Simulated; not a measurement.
# S4Rb4Mn2, PBE: a self-consistent calculation at fixed positions

Program: an electronic-structure code (development build), plane waves with its own PAW datasets. The cell is a slab in vacuum. It was generated, and needn't be a real material.

## Input

Lengths are in Å, energies in eV and positions fractional. Keys for the starting density, mixing and convergence are left out.

```yaml
crystal:
  lattice:
    - [7.968746, 0.0, 0.0]
    - [-2.416733, 5.67261, 0.0]
    - [0.0, 0.0, 17.179616]
  atoms:
    - { symbol: S, position: [0.206181, 0.095152, 0.317175] }
    - { symbol: S, position: [0.35341, 0.222425, 0.124757] }
    - { symbol: S, position: [0.528293, 0.754607, 0.250832] }
    - { symbol: S, position: [0.037284, 0.472123, 0.194798] }
    - { symbol: Rb, position: [0.655236, 0.32796, 0.293941] }
    - { symbol: Rb, position: [0.885082, 0.959626, 0.151009] }
    - { symbol: Rb, position: [0.776393, 0.388407, 0.027897] }
    - { symbol: Rb, position: [0.371942, 0.65485, 0.044937] }
    - { symbol: Mn, position: [0.266709, 0.381989, 0.226553] }
    - { symbol: Mn, position: [0.303455, 0.894299, 0.221062] }
kpoints:
  mp_grid: { grid: [3, 3, 1], shift: [0.5, 0.0, 0.0] }
magnetization:
  spin_polarized: false
scf:
  occupations: { method: fermi_dirac, width: 0.1353 }
hamiltonian:
  pseudopotentials: { kind: paw }
  xc: pbe
basis:
  ecutwfc: 420
```

## Result

- Free energy: -24479.3826 eV per cell, -2447.9383 eV per atom (its zero depends on the PAW datasets)
- Energy extrapolated to zero smearing: -24479.0014 eV per cell
- Valence electrons: 90
- k-points at the start of the run: 5
- Spin: not polarised

Electrons near each atom are the smooth valence density's integral over a sphere (radii in Å: S 1.32, Rb 1.40, Mn 1.40). The spheres may overlap, only waves up to 11 Å⁻¹ are summed, and the values aren't ionic charges.

| Atom | Electrons |
|---|---|
| S 1 | 5.26 |
| S 2 | 5.33 |
| S 3 | 5.29 |
| S 4 | 5.36 |
| Rb 5 | 7.47 |
| Rb 6 | 7.49 |
| Rb 7 | 7.44 |
| Rb 8 | 7.47 |
| Mn 9 | 14.74 |
| Mn 10 | 14.27 |

Long-wave Fourier components of the smooth valence density, as its integral over the cell times exp(-iG·r), in electrons:

| h k l | d, Å | Re | Im |
|---|---|---|---|
| 0 0 1 | 17.180 | 28.1 | -69.6 |
| 0 0 2 | 8.590 | -35.6 | -24.5 |
| 1 0 0 | 7.331 | -10.5 | -23.6 |
| 1 0 1 | 6.743 | -26.0 | 5.53 |
| 1 0 -1 | 6.743 | 23.0 | -10.3 |
| 0 0 3 | 5.726 | -6.64 | 22.7 |
| 1 -1 0 | 5.695 | -1.51 | 1.05 |
| 0 1 0 | 5.673 | -4.66 | -7.38 |
| 1 0 2 | 5.576 | -4.05 | 21.3 |
| 1 0 -2 | 5.576 | 12.8 | 25.0 |
| 1 -1 1 | 5.406 | -2.45 | 3.17 |
| 1 -1 -1 | 5.406 | -3.89 | 6.40 |
| 0 1 1 | 5.387 | -12.3 | 0.45 |
| 0 1 -1 | 5.387 | 0.00 | 1.98 |

This state isn't known to be the ground state.
